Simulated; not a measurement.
# ZrO6GeBa2, r2SCAN: a self-consistent calculation at fixed positions

Program: an electronic-structure code (development build), plane waves with its own PAW datasets. The cell is a known structure type with other elements put in, at an estimated volume. It was generated, and needn't be a real material.

## Input

Lengths are in Å, energies in eV and positions fractional. Keys for the starting density, mixing and convergence are left out.

```yaml
crystal:
  lattice:
    - [0.0, 4.039838, 4.039838]
    - [4.039838, 0.0, 4.039838]
    - [4.039838, 4.039838, 0.0]
  atoms:
    - { symbol: Zr, position: [0.5, 0.5, 0.5] }
    - { symbol: O, position: [0.765, 0.235, 0.235] }
    - { symbol: O, position: [0.235, 0.765, 0.235] }
    - { symbol: O, position: [0.235, 0.765, 0.765] }
    - { symbol: O, position: [0.765, 0.235, 0.765] }
    - { symbol: O, position: [0.235, 0.235, 0.765] }
    - { symbol: O, position: [0.765, 0.765, 0.235] }
    - { symbol: Ge, position: [0.0, 0.0, 0.0] }
    - { symbol: Ba, position: [0.25, 0.25, 0.25] }
    - { symbol: Ba, position: [0.75, 0.75, 0.75] }
kpoints:
  mp_grid: { grid: [4, 4, 4], shift: [0.0, 0.0, 0.0] }
magnetization:
  spin_polarized: false
scf:
  occupations: { method: methfessel_paxton, width: 0.026 }
  lower_state_search: "off"
hamiltonian:
  pseudopotentials: { kind: paw }
  xc: r2scan
basis:
  ecutwfc: 500
```

## Result

- Free energy: -23852.8001 eV per cell, -2385.2800 eV per atom (its zero depends on the PAW datasets)
- Energy extrapolated to zero smearing: -23852.8001 eV per cell
- Valence electrons: 82
- k-points at the start of the run: 8
- Spin: not polarised

Electrons near each atom are the smooth valence density's integral over a sphere (radii in Å: Zr 1.40, O 0.95, Ge 1.40, Ba 1.40). The spheres may overlap, only waves up to 11 Å⁻¹ are summed, and the values aren't ionic charges.

| Atom | Electrons |
|---|---|
| Zr 1 | 10.21 |
| O 2 | 5.78 |
| O 3 | 5.78 |
| O 4 | 5.78 |
| O 5 | 5.78 |
| O 6 | 5.78 |
| O 7 | 5.78 |
| Ge 8 | 14.42 |
| Ba 9 | 7.45 |
| Ba 10 | 7.45 |

Long-wave Fourier components of the smooth valence density, as its integral over the cell times exp(-iG·r), in electrons:

| h k l | d, Å | Re | Im |
|---|---|---|---|
| 0 0 1 | 4.665 | 6.09 | 0.00 |
| 0 1 0 | 4.665 | 6.09 | 0.00 |
| 1 0 0 | 4.665 | 6.09 | 0.00 |
| 1 1 1 | 4.665 | 6.09 | 0.00 |
| 0 1 1 | 4.040 | 18.5 | 0.00 |
| 1 0 1 | 4.040 | 18.5 | 0.00 |
| 1 1 0 | 4.040 | 18.5 | 0.00 |
| 0 1 -1 | 2.857 | 12.4 | 0.00 |
| 1 0 -1 | 2.857 | 12.4 | 0.00 |
| 1 1 2 | 2.857 | 12.4 | 0.00 |
| 1 2 1 | 2.857 | 12.4 | 0.00 |
| 1 -1 0 | 2.857 | 12.4 | 0.00 |
| 2 1 1 | 2.857 | 12.4 | 0.00 |
| 0 1 2 | 2.436 | 3.24 | 0.00 |

This state isn't known to be the ground state.
